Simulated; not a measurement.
# In4Bi3Ta, r2SCAN: a self-consistent calculation at fixed positions

Program: an electronic-structure code (development build), plane waves with its own PAW datasets. The cell is a known structure type with other elements put in, at an estimated volume. It was generated, and needn't be a real material.

## Input

Lengths are in Å, energies in eV and positions fractional. Keys for the starting density, mixing and convergence are left out.

```yaml
crystal:
  lattice:
    - [-4.042046, 4.042046, 4.042046]
    - [4.042046, -4.042046, 4.042046]
    - [4.042046, 4.042046, -4.042046]
  atoms:
    - { symbol: In, position: [0.36, 0.36, 0.36] }
    - { symbol: In, position: [0.64, 0.0, 0.0] }
    - { symbol: In, position: [0.0, 0.0, 0.64] }
    - { symbol: In, position: [0.0, 0.64, 0.0] }
    - { symbol: Bi, position: [0.0, 0.5, 0.5] }
    - { symbol: Bi, position: [0.5, 0.0, 0.5] }
    - { symbol: Bi, position: [0.5, 0.5, 0.0] }
    - { symbol: Ta, position: [0.0, 0.0, 0.0] }
kpoints:
  mp_grid: { grid: [3, 3, 3], shift: [0.0, 0.0, 0.0] }
magnetization:
  spin_polarized: false
scf:
  occupations: { method: fermi_dirac, width: 0.0121 }
  lower_state_search: "off"
hamiltonian:
  pseudopotentials: { kind: paw }
  xc: r2scan
basis:
  ecutwfc: 500
```

## Result

- Free energy: -69617.5285 eV per cell, -8702.1911 eV per atom (its zero depends on the PAW datasets)
- Energy extrapolated to zero smearing: -69617.5279 eV per cell
- Valence electrons: 110
- k-points at the start of the run: 4
- Spin: not polarised

Electrons near each atom are the smooth valence density's integral over a sphere (radii in Å: In 1.40, Bi 1.40, Ta 1.40). The spheres may overlap, only waves up to 11 Å⁻¹ are summed, and the values aren't ionic charges.

| Atom | Electrons |
|---|---|
| In 1 | 11.47 |
| In 2 | 11.47 |
| In 3 | 11.47 |
| In 4 | 11.47 |
| Bi 5 | 12.69 |
| Bi 6 | 12.69 |
| Bi 7 | 12.69 |
| Ta 8 | 11.40 |

Long-wave Fourier components of the smooth valence density, as its integral over the cell times exp(-iG·r), in electrons:

| h k l | d, Å | Re | Im |
|---|---|---|---|
| 0 0 1 | 5.716 | 6.22 | 0.00 |
| 0 1 0 | 5.716 | 6.22 | 0.00 |
| 0 1 -1 | 5.716 | 6.22 | 0.00 |
| 1 0 0 | 5.716 | 6.22 | 0.00 |
| 1 0 -1 | 5.716 | 6.22 | 0.00 |
| 1 -1 0 | 5.716 | 6.22 | 0.00 |
| 1 1 -1 | 4.042 | 15.7 | 0.00 |
| 1 -1 1 | 4.042 | 15.7 | 0.00 |
| 1 -1 -1 | 4.042 | 15.7 | 0.00 |
| 0 1 1 | 3.300 | -5.12 | 20.6 |
| 0 1 -2 | 3.300 | -5.12 | 20.6 |
| 0 2 -1 | 3.300 | -5.12 | -20.6 |
| 1 0 1 | 3.300 | -5.12 | 20.6 |
| 1 0 -2 | 3.300 | -5.12 | 20.6 |

This state isn't known to be the ground state.
